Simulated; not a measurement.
# Ta3Ge6, a composed functional: a self-consistent calculation at fixed positions

Program: an electronic-structure code (development build), plane waves with its own PAW datasets. The cell is a slab in vacuum. It was generated, and needn't be a real material.

## Input

Lengths are in Å, energies in eV and positions fractional. Keys for the starting density, mixing and convergence are left out.

```yaml
crystal:
  lattice:
    - [4.959822, 0.0, 0.0]
    - [-0.126957, -7.758184, 0.0]
    - [0.0, 0.0, 20.57870075]
  atoms:
    - { symbol: Ta, position: [0.709305, 0.490616, 0.48274788] }
    - { symbol: Ta, position: [0.967232, 0.835857, 0.58695157] }
    - { symbol: Ta, position: [0.21143, 0.166628, 0.4859114] }
    - { symbol: Ge, position: [0.257093, 0.516532, 0.41304843] }
    - { symbol: Ge, position: [0.955454, 0.860894, 0.45619341] }
    - { symbol: Ge, position: [0.733682, 0.171528, 0.4159678] }
    - { symbol: Ge, position: [0.213206, 0.501853, 0.54819256] }
    - { symbol: Ge, position: [0.449843, 0.82546, 0.52385821] }
    - { symbol: Ge, position: [0.704608, 0.190115, 0.55643855] }
kpoints:
  mp_grid: { grid: [4, 3, 1], shift: [0.5, 0.5, 0.0] }
magnetization:
  spin_polarized: false
scf:
  occupations: { method: fermi_dirac }
  lower_state_search: "off"
hamiltonian:
  pseudopotentials: { kind: paw }
  xc: { exchange: r2scan, correlation: pbe }
efield:
  axis: 3
  dipole_correction: true
basis:
  ecutwfc: 500
```

## Result

- Free energy: -55630.3102 eV per cell, -6181.1456 eV per atom (its zero depends on the PAW datasets)
- Energy extrapolated to zero smearing: -55630.1764 eV per cell
- Valence electrons: 123
- k-points at the start of the run: 6
- Spin: not polarised

Electrons near each atom are the smooth valence density's integral over a sphere (radii in Å: Ta 1.40, Ge 1.40). The spheres may overlap, only waves up to 11 Å⁻¹ are summed, and the values aren't ionic charges.

| Atom | Electrons |
|---|---|
| Ta 1 | 10.86 |
| Ta 2 | 10.85 |
| Ta 3 | 10.82 |
| Ge 4 | 12.69 |
| Ge 5 | 12.80 |
| Ge 6 | 12.76 |
| Ge 7 | 12.84 |
| Ge 8 | 12.84 |
| Ge 9 | 12.77 |

Long-wave Fourier components of the smooth valence density, as its integral over the cell times exp(-iG·r), in electrons:

| h k l | d, Å | Re | Im |
|---|---|---|---|
| 0 0 1 | 20.579 | -113 | -2.86 |
| 0 0 2 | 10.289 | 87.8 | 4.29 |
| 0 1 0 | 7.758 | -0.60 | -1.39 |
| 0 1 1 | 7.259 | -5.37 | 4.79 |
| 0 1 -1 | 7.259 | 6.20 | -2.59 |
| 0 0 3 | 6.860 | -54.1 | -3.36 |
| 0 1 2 | 6.195 | 9.16 | -5.65 |
| 0 1 -2 | 6.195 | -8.99 | 5.27 |
| 0 0 4 | 5.145 | 21.1 | 0.08 |
| 0 1 3 | 5.139 | -9.36 | 3.04 |
| 0 1 -3 | 5.139 | 7.78 | -5.62 |
| 1 0 0 | 4.959 | 7.04 | 1.36 |
| 1 0 1 | 4.821 | -5.71 | -0.27 |
| 1 0 -1 | 4.821 | -5.58 | -1.51 |

This state isn't known to be the ground state.
